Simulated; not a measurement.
# Pd2Cl4, r2SCAN +U: a self-consistent calculation at fixed positions

Program: an electronic-structure code (development build), plane waves with its own PAW datasets. The cell is a known structure type with other elements put in, at an estimated volume. It was generated, and needn't be a real material.

## Input

Lengths are in Å, energies in eV and positions fractional. Keys for the starting density, mixing and convergence are left out.

```yaml
crystal:
  lattice:
    - [5.97173256, 0.0, 0.0]
    - [0.0, 5.97173256, 0.0]
    - [0.0, 0.0, 3.92552841]
  atoms:
    - { symbol: Pd, position: [0.0, 0.0, 0.0], spin: 1.0 }
    - { symbol: Pd, position: [0.5, 0.5, 0.5], spin: -1.0 }
    - { symbol: Cl, position: [0.304, 0.304, 0.0] }
    - { symbol: Cl, position: [0.696, 0.696, 0.0] }
    - { symbol: Cl, position: [0.804, 0.196, 0.5] }
    - { symbol: Cl, position: [0.196, 0.804, 0.5] }
kpoints:
  mp_grid: { grid: [3, 3, 5], shift: [0.0, 0.0, 0.5] }
magnetization:
  spin_polarized: true
scf:
  occupations: { method: fermi_dirac, width: 0.0587 }
hamiltonian:
  pseudopotentials: { kind: paw }
  xc: r2scan
  hubbard:
    sites: [{ species: Pd, l: d, u_eff: 2.22 }]
    projectors: all-electron-ortho-atomic
basis:
  ecutwfc: 500
```

## Result

- Free energy: -18307.6877 eV per cell, -3051.2813 eV per atom (its zero depends on the PAW datasets)
- Energy extrapolated to zero smearing: -18307.6877 eV per cell
- Valence electrons: 64
- k-points at the start of the run: 12
- Spin: collinear
- Total spin moment of the cell: about 0.0 μB

Electrons near each atom are the smooth valence density's integral over a sphere (radii in Å: Pd 1.40, Cl 1.28). The spheres may overlap, only waves up to 11 Å⁻¹ are summed, and the values aren't ionic charges. The spin moments are the program's own, from other spheres that don't overlap.

| Atom | Electrons | Spin moment, μB |
|---|---|---|
| Pd 1 | 16.86 | 1.20 |
| Pd 2 | 16.86 | -1.20 |
| Cl 3 | 6.19 | -0.09 |
| Cl 4 | 6.19 | -0.09 |
| Cl 5 | 6.19 | 0.09 |
| Cl 6 | 6.19 | 0.09 |

Long-wave Fourier components of the smooth valence density, as the integral over the cell of the density times exp(-iG·r), in electrons:

| h k l | d, Å | Re | Im |
|---|---|---|---|
| 1 1 0 | 4.223 | 30.1 | 0.00 |
| 1 -1 0 | 4.223 | 30.1 | 0.00 |
| 0 1 1 | 3.280 | 19.3 | 0.00 |
| 0 1 -1 | 3.280 | 19.3 | 0.00 |
| 1 0 1 | 3.280 | 19.3 | 0.00 |
| 1 0 -1 | 3.280 | 19.3 | 0.00 |
| 0 2 0 | 2.986 | 12.3 | 0.00 |
| 2 0 0 | 2.986 | 12.3 | 0.00 |
| 1 1 1 | 2.875 | -11.6 | 0.00 |
| 1 1 -1 | 2.875 | -11.6 | 0.00 |
| 1 -1 1 | 2.875 | 11.6 | 0.00 |
| 1 -1 -1 | 2.875 | 11.6 | 0.00 |
| 1 2 0 | 2.671 | 6.87 | 0.00 |
| 1 -2 0 | 2.671 | -6.87 | 0.00 |

This state isn't known to be the ground state.
